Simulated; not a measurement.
# F5Bi, a composed functional: a self-consistent calculation at fixed positions

Program: an electronic-structure code (development build), plane waves with its own PAW datasets. The cell is strained, with displaced atoms. It was generated, and needn't be a real material.

## Input

Lengths are in Å, energies in eV and positions fractional. Keys for the starting density, mixing and convergence are left out.

```yaml
crystal:
  lattice:
    - [0.010268, -0.015166, 4.189993]
    - [3.279657, -3.199118, 2.114787]
    - [3.330668, 3.260397, -2.098808]
  atoms:
    - { symbol: F, position: [0.1154, 0.150183, 0.383179] }
    - { symbol: F, position: [0.281014, 0.617055, 0.176284] }
    - { symbol: F, position: [0.884416, 0.823094, 0.618661] }
    - { symbol: F, position: [0.751407, 0.334368, 0.822108] }
    - { symbol: Bi, position: [0.018484, 0.966783, 0.990446] }
    - { symbol: F, position: [0.484533, 0.016604, 0.014514] }
kpoints:
  mp_grid: { grid: [5, 4, 4], shift: [0.5, 0.0, 0.0] }
magnetization:
  spin_polarized: false
scf:
  occupations: { method: fermi_dirac }
  lower_state_search: "off"
hamiltonian:
  pseudopotentials: { kind: paw }
  xc:
    exchange: { pbe: { weight: 1.0, kappa: 1.191, mu: 0.1055 } }
    correlation: lda
basis:
  ecutwfc: 420
```

## Result

- Free energy: -16321.8766 eV per cell, -2720.3128 eV per atom (its zero depends on the PAW datasets)
- Energy extrapolated to zero smearing: -16321.8766 eV per cell
- Valence electrons: 50
- k-points at the start of the run: 42
- Spin: not polarised

Electrons near each atom are the smooth valence density's integral over a sphere (radii in Å: F 0.96, Bi 1.40). The spheres may overlap, only waves up to 11 Å⁻¹ are summed, and the values aren't ionic charges.

| Atom | Electrons |
|---|---|
| F 1 | 6.67 |
| F 2 | 6.79 |
| F 3 | 6.75 |
| F 4 | 6.77 |
| Bi 5 | 13.91 |
| F 6 | 6.77 |

Long-wave Fourier components of the smooth valence density, as the integral over the cell of the density times exp(-iG·r), in electrons:

| h k l | d, Å | Re | Im |
|---|---|---|---|
| 0 0 1 | 4.658 | 13.1 | 0.11 |
| 0 1 0 | 4.571 | 15.3 | 0.78 |
| 1 1 0 | 3.547 | 10.7 | 1.16 |
| 1 0 -1 | 3.531 | 11.7 | -3.72 |
| 1 1 -1 | 3.524 | 10.9 | 0.58 |
| 1 0 0 | 3.501 | 10.7 | -1.49 |
| 0 1 1 | 3.305 | 7.46 | 1.00 |
| 0 1 -1 | 3.222 | 5.11 | -0.26 |
| 1 1 1 | 2.421 | 4.35 | 1.43 |
| 1 0 -2 | 2.418 | 3.58 | -3.71 |
| 1 2 0 | 2.403 | -16.5 | -0.99 |
| 1 1 -2 | 2.399 | -16.9 | -2.26 |
| 1 0 1 | 2.389 | -16.9 | 0.53 |
| 1 -1 -1 | 2.386 | -16.0 | -0.68 |

This state isn't known to be the ground state.
